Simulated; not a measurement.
# P2Sr2Ag2, LDA: a self-consistent calculation at fixed positions

Program: an electronic-structure code (development build), plane waves with its own PAW datasets. The cell is strained, with displaced atoms. It was generated, and needn't be a real material.

## Input

Lengths are in Å, energies in eV and positions fractional. Keys for the starting density, mixing and convergence are left out.

```yaml
crystal:
  lattice:
    - [4.301352, 0.032875, 0.037199]
    - [-2.122205, 3.784823, 0.002962]
    - [0.069436, 0.046473, 8.156752]
  atoms:
    - { symbol: P, position: [0.338389, 0.704769, 0.213746] }
    - { symbol: P, position: [0.661669, 0.337778, 0.766226] }
    - { symbol: Sr, position: [0.00531, 0.97836, 0.983973] }
    - { symbol: Sr, position: [0.999297, 0.969999, 0.512027] }
    - { symbol: Ag, position: [0.343244, 0.654733, 0.707539] }
    - { symbol: Ag, position: [0.683481, 0.342967, 0.27449] }
kpoints:
  mp_grid: { grid: [5, 5, 3], shift: [0.5, 0.0, 0.0] }
magnetization:
  spin_polarized: false
scf:
  occupations: { method: fermi_dirac, width: 0.1385 }
  lower_state_search: "off"
hamiltonian:
  pseudopotentials: { kind: paw }
  xc: lda
basis:
  ecutwfc: 420
```

## Result

- Free energy: -23261.1298 eV per cell, -3876.8550 eV per atom (its zero depends on the PAW datasets)
- Energy extrapolated to zero smearing: -23261.1087 eV per cell
- Valence electrons: 68
- k-points at the start of the run: 38
- Spin: not polarised

Electrons near each atom are the smooth valence density's integral over a sphere (radii in Å: P 1.39, Sr 1.40, Ag 1.40). The spheres may overlap, only waves up to 11 Å⁻¹ are summed, and the values aren't ionic charges.

| Atom | Electrons |
|---|---|
| P 1 | 4.49 |
| P 2 | 4.57 |
| Sr 3 | 8.09 |
| Sr 4 | 8.12 |
| Ag 5 | 18.28 |
| Ag 6 | 18.20 |

Long-wave Fourier components of the smooth valence density, as the integral over the cell of the density times exp(-iG·r), in electrons:

| h k l | d, Å | Re | Im |
|---|---|---|---|
| 0 0 1 | 8.155 | -6.01 | 1.17 |
| 0 0 2 | 4.078 | -20.5 | -3.49 |
| 0 1 0 | 3.801 | -6.80 | 2.09 |
| 1 0 0 | 3.767 | -5.07 | 1.02 |
| 1 -1 0 | 3.719 | -4.77 | -1.27 |
| 0 1 1 | 3.460 | -15.3 | -0.85 |
| 1 0 1 | 3.447 | 22.0 | -0.27 |
| 0 1 -1 | 3.430 | 21.2 | -1.56 |
| 1 -1 1 | 3.396 | -17.7 | 2.37 |
| 1 0 -1 | 3.394 | -17.1 | 1.55 |
| 1 -1 -1 | 3.372 | 21.7 | -5.01 |
| 0 1 2 | 2.796 | 30.4 | 3.98 |
| 1 0 2 | 2.796 | 10.9 | 0.21 |
| 0 1 -2 | 2.765 | 12.3 | 0.64 |

This state isn't known to be the ground state.
